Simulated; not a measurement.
# Te4Au2Cl2, a composed functional: a self-consistent calculation at fixed positions

Program: an electronic-structure code (development build), plane waves with its own PAW datasets. The cell is strained, with displaced atoms. It was generated, and needn't be a real material.

## Input

Lengths are in Å, energies in eV and positions fractional. Keys for the starting density, mixing and convergence are left out.

```yaml
crystal:
  lattice:
    - [3.888202, 0.005977, 0.043671]
    - [1.935279, -5.747956, 0.055935]
    - [-0.095304, 0.050419, -8.534515]
  atoms:
    - { symbol: Te, position: [0.619458, 0.775623, 0.950662] }
    - { symbol: Te, position: [0.39881, 0.214004, 0.454917] }
    - { symbol: Te, position: [0.374432, 0.233571, 0.051554] }
    - { symbol: Te, position: [0.595873, 0.791066, 0.548753] }
    - { symbol: Au, position: [0.096039, 0.815877, 0.743404] }
    - { symbol: Au, position: [0.921194, 0.184178, 0.250622] }
    - { symbol: Cl, position: [0.826724, 0.318195, 0.7563] }
    - { symbol: Cl, position: [0.156341, 0.680345, 0.255239] }
kpoints:
  mp_grid: { grid: [3, 2, 1], shift: [0, 0, 0] }
magnetization:
  spin_polarized: false
scf:
  occupations: { method: gaussian, width: 0.0451 }
hamiltonian:
  pseudopotentials: { kind: paw }
  xc:
    exchange: pbe
    correlation: pbe
    exx: { coeff: 0.368, omega: 0.28 }
basis:
  ecutwfc: 420
```

## Result

The hybrid ran on the mesh above. Its free energy and density were then corrected to a 5×3×2 mesh, by adding the change that a PBE run showed between the two meshes.

- Free energy: -56414.8679 eV per cell, -7051.8585 eV per atom (its zero depends on the PAW datasets)
- Valence electrons: 116
- k-points at the start of the run: 4
- Spin: not polarised

Electrons near each atom are the smooth valence density's integral over a sphere (radii in Å: Te 1.40, Au 1.40, Cl 1.28). The spheres may overlap, only waves up to 11 Å⁻¹ are summed, and the values aren't ionic charges.

| Atom | Electrons |
|---|---|
| Te 1 | 14.09 |
| Te 2 | 14.20 |
| Te 3 | 14.11 |
| Te 4 | 14.24 |
| Au 5 | 18.11 |
| Au 6 | 18.09 |
| Cl 7 | 6.22 |
| Cl 8 | 6.22 |

Long-wave Fourier components of the smooth valence density, as its integral over the cell times exp(-iG·r), in electrons:

| h k l | d, Å | Re | Im |
|---|---|---|---|
| 0 0 1 | 8.533 | -0.96 | 0.11 |
| 0 1 0 | 5.751 | 18.2 | -0.23 |
| 0 1 -1 | 4.795 | 30.4 | -1.18 |
| 0 1 1 | 4.743 | -36.0 | -0.32 |
| 0 0 2 | 4.266 | -0.82 | -1.09 |
| 1 0 0 | 3.686 | -5.58 | -1.62 |
| 1 1 0 | 3.679 | -6.18 | -0.79 |
| 0 1 -2 | 3.446 | -0.76 | 0.44 |
| 1 1 -1 | 3.410 | -0.71 | -1.50 |
| 0 1 2 | 3.407 | -0.47 | -0.75 |
| 1 0 -1 | 3.406 | 3.00 | 1.95 |
| 1 0 1 | 3.363 | 0.07 | -0.72 |
| 1 1 1 | 3.348 | -1.02 | 0.66 |
| 0 2 0 | 2.875 | -52.9 | 1.47 |

This state isn't known to be the ground state.
